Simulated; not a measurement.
# ZrRh3, a composed functional: a self-consistent calculation at fixed positions

Program: an electronic-structure code (development build), plane waves with its own PAW datasets. The cell is strained, with displaced atoms. It was generated, and needn't be a real material.

## Input

Lengths are in Å, energies in eV and positions fractional. Keys for the starting density, mixing and convergence are left out.

```yaml
crystal:
  lattice:
    - [3.925175, 0.003469, -0.026994]
    - [0.003469, 4.000178, -0.095376]
    - [-0.026994, -0.095376, 3.806969]
  atoms:
    - { symbol: Zr, position: [0.000489, 0.994754, 0.988268] }
    - { symbol: Rh, position: [0.017529, 0.516109, 0.488761] }
    - { symbol: Rh, position: [0.504801, 0.98215, 0.516057] }
    - { symbol: Rh, position: [0.502244, 0.518079, 0.988554] }
kpoints:
  mp_grid: { grid: [3, 3, 3], shift: [0, 0, 0] }
magnetization:
  spin_polarized: false
scf:
  occupations: { method: fermi_dirac, width: 0.0603 }
hamiltonian:
  pseudopotentials: { kind: paw }
  xc:
    exchange: pbe
    correlation: pbe
    exx: [{ coeff: 0.171, omega: 1.019 }, { coeff: 0.085 }]
basis:
  ecutwfc: 420
```

## Result

The hybrid ran on the mesh above. Its free energy and density were then corrected to a 5×5×5 mesh, by adding the change that a PBE run showed between the two meshes.

- Free energy: -23400.1732 eV per cell, -5850.0433 eV per atom (its zero depends on the PAW datasets)
- Valence electrons: 63
- k-points at the start of the run: 14
- Spin: not polarised

Electrons near each atom are the smooth valence density's integral over a sphere (radii in Å: Zr 1.40, Rh 1.40). The spheres may overlap, only waves up to 11 Å⁻¹ are summed, and the values aren't ionic charges.

| Atom | Electrons |
|---|---|
| Zr 1 | 10.29 |
| Rh 2 | 16.49 |
| Rh 3 | 16.52 |
| Rh 4 | 16.49 |

Long-wave Fourier components of the smooth valence density, as its integral over the cell times exp(-iG·r), in electrons:

| h k l | d, Å | Re | Im |
|---|---|---|---|
| 0 1 0 | 3.997 | -5.14 | 4.52 |
| 1 0 0 | 3.925 | -5.25 | -0.86 |
| 0 0 1 | 3.803 | -5.11 | 1.86 |
| 0 1 -1 | 2.825 | -4.42 | -2.24 |
| 1 1 0 | 2.802 | -4.49 | 0.19 |
| 1 -1 0 | 2.799 | -4.62 | 2.31 |
| 1 0 -1 | 2.751 | -4.45 | 2.92 |
| 1 0 1 | 2.712 | -4.65 | -1.09 |
| 0 1 1 | 2.690 | -4.60 | 0.58 |
| 1 1 -1 | 2.305 | 27.7 | -2.57 |
| 1 -1 1 | 2.281 | 27.6 | 0.08 |
| 1 -1 -1 | 2.228 | 27.0 | -1.13 |
| 1 1 1 | 2.210 | 26.6 | -1.27 |
| 0 2 0 | 1.998 | 22.6 | -1.15 |

This state isn't known to be the ground state.
